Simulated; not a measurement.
# HoPt3, r2SCAN +U: a self-consistent calculation at fixed positions

Program: an electronic-structure code (development build), plane waves with its own PAW datasets. The cell is a known structure type with other elements put in, then strained and with its atoms displaced. It was generated, and needn't be a real material.

## Input

Lengths are in Å, energies in eV and positions fractional. Keys for the starting density, mixing and convergence are left out.

```yaml
crystal:
  lattice:
    - [4.134827, 0.010471, 0.002345]
    - [0.010471, 4.139854, 0.021456]
    - [0.002345, 0.021456, 4.16167]
  atoms:
    - { symbol: Ho, position: [0.009819, 0.949383, 0.940406] }
    - { symbol: Pt, position: [0.976603, 0.512018, 0.420362] }
    - { symbol: Pt, position: [0.461607, 0.00096, 0.495576] }
    - { symbol: Pt, position: [0.445108, 0.48237, 0.918349] }
kpoints:
  mp_grid: { grid: [4, 4, 4], shift: [0.0, 0.5, 0.0] }
magnetization:
  spin_polarized: false
scf:
  occupations: { method: fermi_dirac }
hamiltonian:
  pseudopotentials: { kind: paw }
  xc: r2scan
  hubbard:
    projectors: all-electron-ortho-atomic
    sites: [{ species: Ho, l: f, u_eff: 3.59 }]
basis:
  ecutwfc: 500
```

## Result

- Free energy: -48940.1615 eV per cell, -12235.0404 eV per atom (its zero depends on the PAW datasets)
- Energy extrapolated to zero smearing: -48940.1046 eV per cell
- Valence electrons: 75
- k-points at the start of the run: 32
- Spin: not polarised

Electrons near each atom are the smooth valence density's integral over a sphere (radii in Å: Ho 1.40, Pt 1.40). The spheres may overlap, only waves up to 11 Å⁻¹ are summed, and the values aren't ionic charges.

| Atom | Electrons |
|---|---|
| Ho 1 | 19.14 |
| Pt 2 | 17.01 |
| Pt 3 | 17.06 |
| Pt 4 | 17.06 |

Eigenvalues of the Hubbard occupation matrices (for one spin):

- Ho 1 4f: 0.03 0.09 1.00 1.00 1.00 1.00 1.00

Long-wave Fourier components of the smooth valence density, as its integral over the cell times exp(-iG·r), in electrons:

| h k l | d, Å | Re | Im |
|---|---|---|---|
| 0 0 1 | 4.162 | 1.27 | 5.70 |
| 0 1 0 | 4.140 | 1.80 | 4.54 |
| 1 0 0 | 4.135 | 3.52 | -6.93 |
| 0 1 1 | 2.950 | 0.57 | 6.48 |
| 1 0 1 | 2.935 | 7.44 | -7.63 |
| 1 1 0 | 2.933 | 1.38 | 4.81 |
| 1 0 -1 | 2.932 | 1.89 | 2.11 |
| 0 1 -1 | 2.920 | 1.69 | -2.05 |
| 1 -1 0 | 2.918 | 1.92 | -7.41 |
| 1 1 1 | 2.406 | 29.3 | 20.4 |
| 1 -1 -1 | 2.397 | 32.6 | -10.4 |
| 1 1 -1 | 2.388 | 35.3 | -3.55 |
| 1 -1 1 | 2.382 | 31.6 | 13.4 |
| 0 0 2 | 2.081 | 21.1 | 18.6 |

This state isn't known to be the ground state.
